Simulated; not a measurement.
# Mg2Cl4, PBE: a self-consistent calculation at fixed positions

Program: an electronic-structure code (development build), plane waves with its own PAW datasets. The cell is strained, with displaced atoms. It was generated, and needn't be a real material.

## Input

Lengths are in Å, energies in eV and positions fractional. Keys for the starting density, mixing and convergence are left out.

```yaml
crystal:
  lattice:
    - [5.363851, 3.0764, 0.003565]
    - [-1.796532, 3.091265, -0.009006]
    - [0.014539, -2.069401, 5.851944]
  atoms:
    - { symbol: Mg, position: [0.9969, 0.998595, 0.995257] }
    - { symbol: Mg, position: [0.510709, 0.490124, 0.00617] }
    - { symbol: Cl, position: [0.113496, 0.370419, 0.754475] }
    - { symbol: Cl, position: [0.624894, 0.861416, 0.758294] }
    - { symbol: Cl, position: [0.369391, 0.121351, 0.250551] }
    - { symbol: Cl, position: [0.859183, 0.630843, 0.253981] }
kpoints:
  mp_grid: { grid: [3, 5, 3], shift: [0.0, 0.0, 0.0] }
magnetization:
  spin_polarized: false
scf:
  occupations: { method: fermi_dirac }
  lower_state_search: "off"
hamiltonian:
  pseudopotentials: { kind: paw }
  xc: pbe
basis:
  ecutwfc: 420
```

## Result

- Free energy: -8176.5581 eV per cell, -1362.7597 eV per atom (its zero depends on the PAW datasets)
- Energy extrapolated to zero smearing: -8176.5581 eV per cell
- Valence electrons: 48
- k-points at the start of the run: 23
- Spin: not polarised

Electrons near each atom are the smooth valence density's integral over a sphere (radii in Å: Mg 1.40, Cl 1.28). The spheres may overlap, only waves up to 11 Å⁻¹ are summed, and the values aren't ionic charges.

| Atom | Electrons |
|---|---|
| Mg 1 | 9.01 |
| Mg 2 | 9.03 |
| Cl 3 | 6.27 |
| Cl 4 | 6.28 |
| Cl 5 | 6.26 |
| Cl 6 | 6.27 |

Long-wave Fourier components of the smooth valence density, as its integral over the cell times exp(-iG·r), in electrons:

| h k l | d, Å | Re | Im |
|---|---|---|---|
| 1 0 0 | 6.091 | 0.02 | 1.33 |
| 0 0 1 | 5.848 | 17.7 | -0.11 |
| 1 0 -1 | 4.637 | -0.10 | -0.37 |
| 1 0 1 | 3.896 | -0.14 | 1.72 |
| 0 1 -1 | 3.424 | 0.14 | -0.54 |
| 0 1 0 | 3.414 | 0.01 | -0.06 |
| 1 -1 0 | 3.053 | 14.8 | -0.83 |
| 2 0 0 | 3.045 | 13.6 | -0.74 |
| 1 1 -1 | 3.043 | 13.7 | 0.17 |
| 1 -1 1 | 2.930 | 0.26 | -0.90 |
| 0 0 2 | 2.924 | 0.42 | 0.62 |
| 2 0 -1 | 2.915 | 0.49 | -2.41 |
| 1 1 0 | 2.909 | 0.44 | -0.90 |
| 1 0 -2 | 2.833 | 0.21 | -0.66 |

This state isn't known to be the ground state.
